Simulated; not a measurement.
# Sn2PrRu2, PBE with spin-orbit coupling: a self-consistent calculation at fixed positions

Program: an electronic-structure code (development build), plane waves with its own PAW datasets. The cell is a known structure type with other elements put in, then strained and with its atoms displaced. It was generated, and needn't be a real material.

## Input

Lengths are in Å, energies in eV and positions fractional. Keys for the starting density, mixing and convergence are left out.

```yaml
crystal:
  lattice:
    - [0.000714, 4.598593, 0.009118]
    - [4.583478, 0.000714, -0.082047]
    - [2.385925, 2.289226, -5.209497]
  atoms:
    - { symbol: Sn, position: [0.374347, 0.384553, 0.243384] }
    - { symbol: Sn, position: [0.595405, 0.611745, 0.775797] }
    - { symbol: Pr, position: [0.968848, 0.954508, 0.024589], spin: 2, spin_axis: [-0.77378, -0.35095, 0.52735] }
    - { symbol: Ru, position: [0.742266, 0.29018, 0.502544], spin: 2, spin_axis: [-0.77378, -0.35095, 0.52735] }
    - { symbol: Ru, position: [0.285981, 0.788616, 0.496857], spin: 2, spin_axis: [-0.77378, -0.35095, 0.52735] }
kpoints:
  mp_grid: { grid: [4, 4, 4], shift: [0.5, 0.0, 0.5] }
magnetization:
  noncollinear: true
  spin_orbit: true
scf:
  occupations: { method: fermi_dirac }
hamiltonian:
  pseudopotentials: { kind: paw_fr }
  xc: pbe
basis:
  ecutwfc: 420
```

## Result

- Free energy: -30754.4147 eV per cell, -6150.8829 eV per atom (its zero depends on the PAW datasets)
- Energy extrapolated to zero smearing: -30754.2863 eV per cell
- Valence electrons: 73
- k-points at the start of the run: 64
- Spin: spinor wavefunctions
- Total spin moment of the cell: about (-1.8, 0.9, 0.2) μB

Electrons near each atom are the smooth valence density's integral over a sphere (radii in Å: Sn 1.40, Pr 1.40, Ru 1.40). The spheres may overlap, only waves up to 11 Å⁻¹ are summed, and the values aren't ionic charges. The spin moments are the program's own, under a smooth weight round each atom that overlaps its neighbours', so an atom can show some of a neighbour's spin and they needn't add up to the total.

| Atom | Electrons | Spin moment (x, y, z), μB |
|---|---|---|
| Sn 1 | 12.74 | 0.00, 0.00, 0.00 |
| Sn 2 | 12.68 | 0.00, 0.00, 0.00 |
| Pr 3 | 10.38 | -1.63, 0.81, 0.19 |
| Ru 4 | 15.08 | 0.05, -0.03, -0.01 |
| Ru 5 | 15.12 | 0.05, -0.03, 0.00 |

Long-wave Fourier components of the smooth valence density, as its integral over the cell times exp(-iG·r), in electrons:

| h k l | d, Å | Re | Im |
|---|---|---|---|
| 0 0 1 | 5.170 | -15.3 | -1.66 |
| 0 1 1 | 4.246 | -6.42 | 1.70 |
| 1 0 0 | 4.208 | -11.2 | 0.40 |
| 1 0 1 | 4.196 | -3.69 | -0.42 |
| 0 1 0 | 4.134 | -7.90 | 2.16 |
| 1 1 1 | 3.246 | 3.82 | 9.66 |
| 1 -1 0 | 3.245 | 3.29 | -2.38 |
| 0 1 2 | 2.803 | 13.6 | -0.94 |
| 1 -1 -1 | 2.784 | 24.3 | 3.36 |
| 1 1 2 | 2.778 | 22.4 | -5.00 |
| 1 0 -1 | 2.764 | 15.7 | 2.75 |
| 1 0 2 | 2.753 | 12.4 | -0.63 |
| 1 1 0 | 2.722 | 23.0 | -3.29 |
| 1 -1 1 | 2.714 | 23.0 | 1.65 |

This state isn't known to be the ground state. An open f shell has many self-consistent states, and a run often ends in a higher one.
